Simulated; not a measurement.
# Ta2Al2O8, PBE: a self-consistent calculation at fixed positions

Program: an electronic-structure code (development build), plane waves with its own PAW datasets. The cell matches entry 2002498 of the Crystallography Open Database, at 1.043 times its volume per atom.

## Input

Lengths are in Å, energies in eV and positions fractional. Keys for the starting density, mixing and convergence are left out.

```yaml
crystal:
  lattice:
    - [0.0, 3.829071, 0.0]
    - [6.152778, -1.914536, 0.0]
    - [1.992618, 0.0, -6.22867]
  atoms:
    - { symbol: Ta, position: [0.1055, 0.211, 0.7673] }
    - { symbol: Ta, position: [0.8945, 0.789, 0.2327] }
    - { symbol: Al, position: [0.1996, 0.3992, 0.1824] }
    - { symbol: Al, position: [0.8004, 0.6008, 0.8176] }
    - { symbol: O, position: [0.141, 0.282, 0.474] }
    - { symbol: O, position: [0.859, 0.718, 0.526] }
    - { symbol: O, position: [0.262, 0.524, 0.86] }
    - { symbol: O, position: [0.738, 0.476, 0.14] }
    - { symbol: O, position: [0.058, 0.116, 0.134] }
    - { symbol: O, position: [0.942, 0.884, 0.866] }
    - { symbol: O, position: [0.64, 0.28, 0.8] }
    - { symbol: O, position: [0.36, 0.72, 0.2] }
kpoints:
  mp_grid: { grid: [5, 3, 3], shift: [0.5, 0.5, 0.5] }
magnetization:
  spin_polarized: false
scf:
  occupations: { method: fermi_dirac }
  lower_state_search: "off"
hamiltonian:
  pseudopotentials: { kind: paw }
  xc: pbe
basis:
  ecutwfc: 420
```

## Result

- Free energy: -25494.3305 eV per cell, -2124.5275 eV per atom (its zero depends on the PAW datasets)
- Energy extrapolated to zero smearing: -25494.3305 eV per cell
- Valence electrons: 80
- k-points at the start of the run: 23
- Spin: not polarised

Electrons near each atom are the smooth valence density's integral over a sphere (radii in Å: Ta 1.40, Al 1.40, O 0.95). The spheres may overlap, only waves up to 11 Å⁻¹ are summed, and the values aren't ionic charges.

| Atom | Electrons |
|---|---|
| Ta 1 | 11.89 |
| Ta 2 | 11.89 |
| Al 3 | 3.51 |
| Al 4 | 3.51 |
| O 5 | 5.81 |
| O 6 | 5.81 |
| O 7 | 5.81 |
| O 8 | 5.81 |
| O 9 | 5.82 |
| O 10 | 5.82 |
| O 11 | 5.84 |
| O 12 | 5.84 |

Long-wave Fourier components of the smooth valence density, as its integral over the cell times exp(-iG·r), in electrons:

| h k l | d, Å | Re | Im |
|---|---|---|---|
| 0 0 1 | 6.229 | 10.9 | 0.00 |
| 0 1 0 | 5.860 | -5.02 | 0.00 |
| 0 1 1 | 5.117 | 18.3 | 0.00 |
| 0 1 -1 | 3.737 | -16.0 | 0.00 |
| 1 0 0 | 3.640 | 21.2 | 0.00 |
| 1 -1 0 | 3.640 | 21.2 | 0.00 |
| 1 0 1 | 3.281 | 3.20 | 0.00 |
| 1 -1 -1 | 3.281 | 3.20 | 0.00 |
| 0 1 2 | 3.181 | 1.05 | 0.00 |
| 0 0 2 | 3.114 | -15.0 | 0.00 |
| 0 2 1 | 3.031 | 10.3 | 0.00 |
| 1 0 -1 | 3.021 | -5.02 | 0.00 |
| 1 -1 1 | 3.021 | -5.02 | 0.00 |
| 0 2 0 | 2.930 | -17.8 | 0.00 |

This state isn't known to be the ground state.
